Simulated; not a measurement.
# VF6K2Li, PBE: a self-consistent calculation at fixed positions

Program: an electronic-structure code (development build), plane waves with its own PAW datasets. The cell is a known structure type with other elements put in, at an estimated volume. It was generated, and needn't be a real material.

## Input

Lengths are in Å, energies in eV and positions fractional. Keys for the starting density, mixing and convergence are left out.

```yaml
crystal:
  lattice:
    - [0.0, 4.12333005, 4.12333005]
    - [4.12333005, 0.0, 4.12333005]
    - [4.12333005, 4.12333005, 0.0]
  atoms:
    - { symbol: V, position: [0.0, 0.0, 0.0], spin: 2.0 }
    - { symbol: F, position: [0.7707, 0.2293, 0.2293] }
    - { symbol: F, position: [0.2293, 0.7707, 0.2293] }
    - { symbol: F, position: [0.2293, 0.7707, 0.7707] }
    - { symbol: F, position: [0.7707, 0.2293, 0.7707] }
    - { symbol: F, position: [0.2293, 0.2293, 0.7707] }
    - { symbol: F, position: [0.7707, 0.7707, 0.2293] }
    - { symbol: K, position: [0.25, 0.25, 0.25] }
    - { symbol: K, position: [0.75, 0.75, 0.75] }
    - { symbol: Li, position: [0.5, 0.5, 0.5] }
kpoints:
  mp_grid: { grid: [4, 4, 4], shift: [0.0, 0.0, 0.0] }
magnetization:
  spin_polarized: true
scf:
  occupations: { method: gaussian, width: 0.0164 }
hamiltonian:
  pseudopotentials: { kind: paw }
  xc: pbe
total_charge: 2
basis:
  ecutwfc: 420
```

## Result

- Free energy: -11064.5925 eV per cell, -1106.4593 eV per atom (its zero depends on the PAW datasets)
- Energy extrapolated to zero smearing: -11064.5925 eV per cell
- Valence electrons: 74
- k-points at the start of the run: 8
- Spin: collinear, with every site's spin moment under 0.01 μB

Electrons near each atom are the smooth valence density's integral over a sphere (radii in Å: V 1.40, F 0.96, K 1.40, Li 1.40). The spheres may overlap, only waves up to 11 Å⁻¹ are summed, and the values aren't ionic charges.

| Atom | Electrons |
|---|---|
| V 1 | 13.10 |
| F 2 | 6.62 |
| F 3 | 6.62 |
| F 4 | 6.62 |
| F 5 | 6.62 |
| F 6 | 6.62 |
| F 7 | 6.62 |
| K 8 | 7.78 |
| K 9 | 7.78 |
| Li 10 | 2.49 |

Long-wave Fourier components of the smooth valence density, as its integral over the cell times exp(-iG·r), in electrons:

| h k l | d, Å | Re | Im |
|---|---|---|---|
| 0 0 1 | 4.761 | 12.9 | 0.00 |
| 0 1 0 | 4.761 | 12.9 | 0.00 |
| 1 0 0 | 4.761 | 12.9 | 0.00 |
| 1 1 1 | 4.761 | 12.9 | 0.00 |
| 0 1 1 | 4.123 | 11.6 | 0.00 |
| 1 0 1 | 4.123 | 11.6 | 0.00 |
| 1 1 0 | 4.123 | 11.6 | 0.00 |
| 0 1 -1 | 2.916 | 9.46 | 0.00 |
| 1 0 -1 | 2.916 | 9.46 | 0.00 |
| 1 1 2 | 2.916 | 9.46 | 0.00 |
| 1 2 1 | 2.916 | 9.46 | 0.00 |
| 1 -1 0 | 2.916 | 9.46 | 0.00 |
| 2 1 1 | 2.916 | 9.46 | 0.00 |
| 0 1 2 | 2.486 | 4.06 | 0.00 |

This state isn't known to be the ground state.
